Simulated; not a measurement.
# F6Cr2Bi2, PBE with on-site exact exchange: a self-consistent calculation at fixed positions

Program: an electronic-structure code (development build), plane waves with its own PAW datasets. The cell is a known structure type with other elements put in, at an estimated volume. It was generated, and needn't be a real material.

## Input

Lengths are in Å, energies in eV and positions fractional. Keys for the starting density, mixing and convergence are left out.

```yaml
crystal:
  lattice:
    - [-2.99129131, 2.99129131, 3.9647772]
    - [2.99129131, -2.99129131, 3.9647772]
    - [2.99129131, 2.99129131, -3.9647772]
  atoms:
    - { symbol: F, position: [0.75, 0.25, 0.5] }
    - { symbol: F, position: [0.25, 0.75, 0.5] }
    - { symbol: Cr, position: [0.5, 0.0, 0.5], spin: 3.0 }
    - { symbol: Cr, position: [0.0, 0.5, 0.5], spin: 3.0 }
    - { symbol: Bi, position: [0.25, 0.25, 0.0] }
    - { symbol: Bi, position: [0.75, 0.75, 0.0] }
    - { symbol: F, position: [0.732, 0.232, 0.964] }
    - { symbol: F, position: [0.232, 0.268, 0.5] }
    - { symbol: F, position: [0.268, 0.768, 0.036] }
    - { symbol: F, position: [0.768, 0.732, 0.5] }
kpoints:
  mp_grid: { grid: [4, 4, 4], shift: [0.0, 0.0, 0.0] }
magnetization:
  spin_polarized: true
scf:
  occupations: { method: fermi_dirac, width: 0.1121 }
hamiltonian:
  pseudopotentials: { kind: paw }
  xc: pbe
  hubbard:
    projectors: all-electron-ortho-atomic
    sites: [{ species: Cr, l: d, exx: { coeff: 0.12 } }]
basis:
  ecutwfc: 420
```

## Result

- Free energy: -36392.5191 eV per cell, -3639.2519 eV per atom (its zero depends on the PAW datasets)
- Energy extrapolated to zero smearing: -36392.4131 eV per cell
- Valence electrons: 100
- k-points at the start of the run: 36 (the crystal's symmetry wasn't imposed)
- Spin: collinear
- Total spin moment of the cell: about 7.5 μB

Electrons near each atom are the smooth valence density's integral over a sphere (radii in Å: F 0.96, Cr 1.40, Bi 1.40). The spheres may overlap, only waves up to 11 Å⁻¹ are summed, and the values aren't ionic charges. The spin moments are the program's own, from other spheres that don't overlap.

| Atom | Electrons | Spin moment, μB |
|---|---|---|
| F 1 | 6.75 | 0.03 |
| F 2 | 6.75 | 0.03 |
| Cr 3 | 13.53 | 2.99 |
| Cr 4 | 13.53 | 2.99 |
| Bi 5 | 12.59 | -0.05 |
| Bi 6 | 12.59 | -0.05 |
| F 7 | 6.71 | 0.03 |
| F 8 | 6.71 | 0.03 |
| F 9 | 6.71 | 0.03 |
| F 10 | 6.71 | 0.03 |

Long-wave Fourier components of the smooth valence density, as its integral over the cell times exp(-iG·r), in electrons:

| h k l | d, Å | Re | Im |
|---|---|---|---|
| 1 -1 0 | 4.230 | -13.9 | 0.00 |
| 0 0 1 | 4.230 | -13.9 | 0.00 |
| 1 1 -1 | 3.965 | 13.8 | 0.00 |
| 1 -1 -1 | 2.991 | 23.9 | 0.00 |
| 1 -1 1 | 2.991 | 23.9 | 0.00 |
| 0 2 -1 | 2.893 | -22.9 | 0.00 |
| 1 1 0 | 2.893 | -22.8 | 0.00 |
| 1 1 -2 | 2.893 | -22.9 | 0.00 |
| 2 0 -1 | 2.893 | -22.9 | 0.00 |
| 2 -1 -1 | 2.535 | -4.34 | 0.00 |
| 0 1 1 | 2.535 | 4.34 | 0.00 |
| 0 1 -2 | 2.535 | -4.34 | 0.00 |
| 1 0 1 | 2.535 | -4.34 | 0.00 |
| 1 0 -2 | 2.535 | 4.34 | 0.00 |

This state isn't known to be the ground state.
